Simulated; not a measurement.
# O5La2Mo, PBE: a self-consistent calculation at fixed positions

Program: an electronic-structure code (development build), plane waves with its own PAW datasets. The cell is a crystal's, with a point defect. It was generated, and needn't be a real material.

## Input

Lengths are in Å, energies in eV and positions fractional. Keys for the starting density, mixing and convergence are left out.

```yaml
crystal:
  lattice:
    - [0.016663, 4.110417, 0.005752]
    - [4.129357, 0.016663, 0.021603]
    - [2.03077, 2.052293, -8.081272]
  atoms:
    - { symbol: O, position: [0.328742, 0.332064, 0.873064] }
    - { symbol: O, position: [0.700438, 0.211566, 0.122206] }
    - { symbol: O, position: [0.200321, 0.692444, 0.113639] }
    - { symbol: O, position: [0.743891, 0.243243, 0.51419] }
    - { symbol: O, position: [0.242597, 0.749572, 0.488098] }
    - { symbol: La, position: [0.161884, 0.198361, 0.642756] }
    - { symbol: La, position: [0.83654, 0.809382, 0.354527] }
    - { symbol: Mo, position: [0.489298, 0.479039, 0.00496] }
kpoints:
  mp_grid: { grid: [5, 5, 3], shift: [0.0, 0.5, 0.5] }
magnetization:
  spin_polarized: false
scf:
  occupations: { method: fermi_dirac }
  lower_state_search: "off"
hamiltonian:
  pseudopotentials: { kind: paw }
  xc: pbe
basis:
  ecutwfc: 420
```

## Result

- Free energy: -20301.1673 eV per cell, -2537.6459 eV per atom (its zero depends on the PAW datasets)
- Energy extrapolated to zero smearing: -20301.1659 eV per cell
- Valence electrons: 66
- k-points at the start of the run: 38
- Spin: not polarised

Electrons near each atom are the smooth valence density's integral over a sphere (radii in Å: O 0.95, La 1.40, Mo 1.40). The spheres may overlap, only waves up to 11 Å⁻¹ are summed, and the values aren't ionic charges.

| Atom | Electrons |
|---|---|
| O 1 | 5.86 |
| O 2 | 5.83 |
| O 3 | 5.83 |
| O 4 | 5.73 |
| O 5 | 5.73 |
| La 6 | 8.33 |
| La 7 | 8.35 |
| Mo 8 | 14.72 |

Long-wave Fourier components of the smooth valence density, as its integral over the cell times exp(-iG·r), in electrons:

| h k l | d, Å | Re | Im |
|---|---|---|---|
| 0 0 1 | 8.095 | 2.17 | -4.06 |
| 0 0 2 | 4.047 | 18.1 | -5.90 |
| 0 1 0 | 4.011 | -8.30 | -5.90 |
| 0 1 1 | 3.991 | -2.01 | -5.61 |
| 1 0 0 | 3.986 | -5.69 | -5.03 |
| 1 0 1 | 3.981 | -4.57 | -5.35 |
| 0 1 -1 | 3.296 | -22.7 | -2.48 |
| 1 0 -1 | 3.274 | -21.2 | -2.22 |
| 1 0 2 | 3.265 | -11.1 | -2.82 |
| 0 1 2 | 3.263 | -15.2 | -1.77 |
| 1 1 1 | 2.925 | 10.4 | 0.38 |
| 1 -1 0 | 2.901 | 1.65 | -0.45 |
| 1 1 0 | 2.759 | 15.5 | 10.6 |
| 1 1 2 | 2.743 | 13.0 | -7.51 |

This state isn't known to be the ground state.
